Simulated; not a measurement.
# Mg2In2, PBEsol with spin-orbit coupling: a self-consistent calculation at fixed positions

Program: an electronic-structure code (development build), plane waves with its own PAW datasets. The cell is a known structure type with other elements put in, at an estimated volume, with no exact symmetry. It was generated, and needn't be a real material.

## Input

Lengths are in Å, energies in eV and positions fractional. Keys for the starting density, mixing and convergence are left out.

```yaml
crystal:
  lattice:
    - [4.55189784, -0.00931688, 0.13446066]
    - [-0.00931688, 4.77671557, 0.07340308]
    - [0.12894116, 0.0703896, 4.41169572]
  atoms:
    - { symbol: Mg, position: [0.894194, 0.500677, 0.467051] }
    - { symbol: Mg, position: [0.585585, 0.992962, 0.523078] }
    - { symbol: In, position: [0.015109, 0.994082, 0.075045] }
    - { symbol: In, position: [0.602285, 0.423294, 0.014096] }
kpoints:
  mp_grid: { grid: [4, 4, 4], shift: [0.5, 0.0, 0.0] }
magnetization:
  noncollinear: true
  spin_orbit: true
scf:
  occupations: { method: fermi_dirac }
hamiltonian:
  pseudopotentials: { kind: paw_fr }
  xc: pbesol
basis:
  ecutwfc: 420
```

## Result

- Free energy: -14877.6202 eV per cell, -3719.4051 eV per atom (its zero depends on the PAW datasets)
- Energy extrapolated to zero smearing: -14877.5833 eV per cell
- Valence electrons: 46
- k-points at the start of the run: 32
- Spin: spinor wavefunctions, with every site's spin moment under 0.01 μB

Electrons near each atom are the smooth valence density's integral over a sphere (radii in Å: Mg 1.40, In 1.40). The spheres may overlap, only waves up to 11 Å⁻¹ are summed, and the values aren't ionic charges.

| Atom | Electrons |
|---|---|
| Mg 1 | 9.09 |
| Mg 2 | 8.94 |
| In 3 | 11.52 |
| In 4 | 11.60 |

Long-wave Fourier components of the smooth valence density, as the integral over the cell of the density times exp(-iG·r), in electrons:

| h k l | d, Å | Re | Im |
|---|---|---|---|
| 0 1 0 | 4.775 | 1.14 | -3.94 |
| 1 0 0 | 4.546 | 1.34 | 14.4 |
| 0 0 1 | 4.404 | 2.44 | -5.86 |
| 1 -1 0 | 3.301 | -0.22 | -9.02 |
| 0 1 1 | 3.289 | -0.25 | -4.32 |
| 1 1 0 | 3.284 | 3.97 | -2.81 |
| 1 0 1 | 3.260 | 1.82 | -9.24 |
| 0 1 -1 | 3.188 | 0.20 | -3.29 |
| 1 0 -1 | 3.074 | 0.77 | 0.95 |
| 1 1 1 | 2.717 | 22.2 | -4.05 |
| 1 -1 1 | 2.669 | 17.1 | -9.37 |
| 1 -1 -1 | 2.615 | 21.4 | -3.29 |
| 1 1 -1 | 2.555 | 24.2 | 2.72 |
| 0 2 0 | 2.387 | 21.9 | 5.81 |

This state isn't known to be the ground state.
